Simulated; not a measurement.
# Hf4P4Se4, r2SCAN: a self-consistent calculation at fixed positions

Program: an electronic-structure code (development build), plane waves with its own PAW datasets. The cell is a known structure type with other elements put in, then strained and with its atoms displaced. It was generated, and needn't be a real material.

## Input

Lengths are in Å, energies in eV and positions fractional. Keys for the starting density, mixing and convergence are left out.

```yaml
crystal:
  lattice:
    - [6.224509, -0.049862, 0.05459]
    - [-0.049862, 6.380354, 0.123158]
    - [0.05459, 0.123158, 5.983747]
  atoms:
    - { symbol: Hf, position: [0.983777, 0.994819, 0.00401] }
    - { symbol: Hf, position: [0.493068, 4.6e-05, 0.506578] }
    - { symbol: Hf, position: [0.475338, 0.484544, 0.016684] }
    - { symbol: Hf, position: [0.034014, 0.494424, 0.493684] }
    - { symbol: P, position: [0.612519, 0.609832, 0.622033] }
    - { symbol: P, position: [0.876152, 0.404951, 0.103196] }
    - { symbol: P, position: [0.10979, 0.893756, 0.376929] }
    - { symbol: P, position: [0.394328, 0.121964, 0.875874] }
    - { symbol: Se, position: [0.388989, 0.375628, 0.393164] }
    - { symbol: Se, position: [0.118528, 0.646714, 0.907988] }
    - { symbol: Se, position: [0.902795, 0.103978, 0.613078] }
    - { symbol: Se, position: [0.601912, 0.900574, 0.107403] }
kpoints:
  mp_grid: { grid: [3, 3, 3], shift: [0.5, 0.5, 0.0] }
magnetization:
  spin_polarized: false
scf:
  occupations: { method: fermi_dirac }
  lower_state_search: "off"
hamiltonian:
  pseudopotentials: { kind: paw }
  xc: r2scan
basis:
  ecutwfc: 500
```

## Result

- Free energy: -87887.1800 eV per cell, -7323.9317 eV per atom (its zero depends on the PAW datasets)
- Energy extrapolated to zero smearing: -87887.0389 eV per cell
- Valence electrons: 188
- k-points at the start of the run: 14
- Spin: not polarised

Electrons near each atom are the smooth valence density's integral over a sphere (radii in Å: Hf 1.40, P 1.39, Se 1.40). The spheres may overlap, only waves up to 11 Å⁻¹ are summed, and the values aren't ionic charges.

| Atom | Electrons |
|---|---|
| Hf 1 | 24.22 |
| Hf 2 | 24.10 |
| Hf 3 | 24.18 |
| Hf 4 | 23.98 |
| P 5 | 4.59 |
| P 6 | 4.63 |
| P 7 | 4.83 |
| P 8 | 4.82 |
| Se 9 | 15.60 |
| Se 10 | 15.41 |
| Se 11 | 15.40 |
| Se 12 | 15.38 |

Long-wave Fourier components of the smooth valence density, as its integral over the cell times exp(-iG·r), in electrons:

| h k l | d, Å | Re | Im |
|---|---|---|---|
| 0 1 0 | 6.376 | 3.97 | -1.30 |
| 1 0 0 | 6.223 | -0.85 | -8.86 |
| 0 0 1 | 5.979 | 1.31 | -3.27 |
| 1 -1 0 | 4.490 | 1.22 | 21.7 |
| 0 1 1 | 4.452 | -0.47 | 26.3 |
| 1 1 0 | 4.417 | 1.99 | 30.7 |
| 1 0 1 | 4.352 | -0.69 | 22.6 |
| 0 1 -1 | 4.277 | 2.00 | 16.7 |
| 1 0 -1 | 4.273 | 1.31 | -14.3 |
| 1 1 1 | 3.624 | 55.6 | 16.2 |
| 1 -1 -1 | 3.617 | 46.7 | 6.79 |
| 1 -1 1 | 3.565 | 47.2 | -11.8 |
| 1 1 -1 | 3.486 | 50.5 | -4.08 |
| 0 2 0 | 3.188 | 76.8 | 6.04 |

This state isn't known to be the ground state.
